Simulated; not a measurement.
# TiO3La, r2SCAN: a self-consistent calculation at fixed positions

Program: an electronic-structure code (development build), plane waves with its own PAW datasets. The cell is a known structure type with other elements put in, at an estimated volume. It was generated, and needn't be a real material.

## Input

Lengths are in Å, energies in eV and positions fractional. Keys for the starting density, mixing and convergence are left out.

```yaml
crystal:
  lattice:
    - [4.18536193, 0.0, 0.0]
    - [0.0, 4.18536193, 0.0]
    - [0.0, 0.0, 4.18536193]
  atoms:
    - { symbol: Ti, position: [0.0, 0.0, 0.0], spin: 1.0 }
    - { symbol: O, position: [0.5, 0.0, 0.0] }
    - { symbol: O, position: [0.0, 0.5, 0.0] }
    - { symbol: O, position: [0.0, 0.0, 0.5] }
    - { symbol: La, position: [0.5, 0.5, 0.5] }
kpoints:
  mp_grid: { grid: [4, 4, 4], shift: [0.5, 0.5, 0.5] }
magnetization:
  spin_polarized: true
scf:
  occupations: { method: fermi_dirac }
hamiltonian:
  pseudopotentials: { kind: paw }
  xc: r2scan
basis:
  ecutwfc: 500
```

## Result

- Free energy: -10483.3635 eV per cell, -2096.6727 eV per atom (its zero depends on the PAW datasets)
- Energy extrapolated to zero smearing: -10483.3182 eV per cell
- Valence electrons: 41
- k-points at the start of the run: 4
- Spin: collinear
- Total spin moment of the cell: about 0.9 μB

Electrons near each atom are the smooth valence density's integral over a sphere (radii in Å: Ti 1.40, O 0.95, La 1.40). The spheres may overlap, only waves up to 11 Å⁻¹ are summed, and the values aren't ionic charges. The spin moments are the program's own, from other spheres that don't overlap.

| Atom | Electrons | Spin moment, μB |
|---|---|---|
| Ti 1 | 11.19 | 0.55 |
| O 2 | 5.66 | -0.02 |
| O 3 | 5.66 | -0.02 |
| O 4 | 5.66 | -0.02 |
| La 5 | 7.97 | 0.09 |

Long-wave Fourier components of the smooth valence density, as its integral over the cell times exp(-iG·r), in electrons:

| h k l | d, Å | Re | Im |
|---|---|---|---|
| 0 0 1 | 4.185 | 8.09 | 0.00 |
| 0 1 0 | 4.185 | 8.09 | 0.00 |
| 1 0 0 | 4.185 | 8.09 | 0.00 |
| 0 1 1 | 2.959 | 6.48 | 0.00 |
| 0 1 -1 | 2.959 | 6.48 | 0.00 |
| 1 0 1 | 2.959 | 6.48 | 0.00 |
| 1 0 -1 | 2.959 | 6.48 | 0.00 |
| 1 1 0 | 2.959 | 6.48 | 0.00 |
| 1 -1 0 | 2.959 | 6.48 | 0.00 |
| 1 1 1 | 2.416 | -8.06 | 0.00 |
| 1 1 -1 | 2.416 | -8.06 | 0.00 |
| 1 -1 1 | 2.416 | -8.06 | 0.00 |
| 1 -1 -1 | 2.416 | -8.06 | 0.00 |
| 0 0 2 | 2.093 | 16.4 | 0.00 |

This state isn't known to be the ground state.
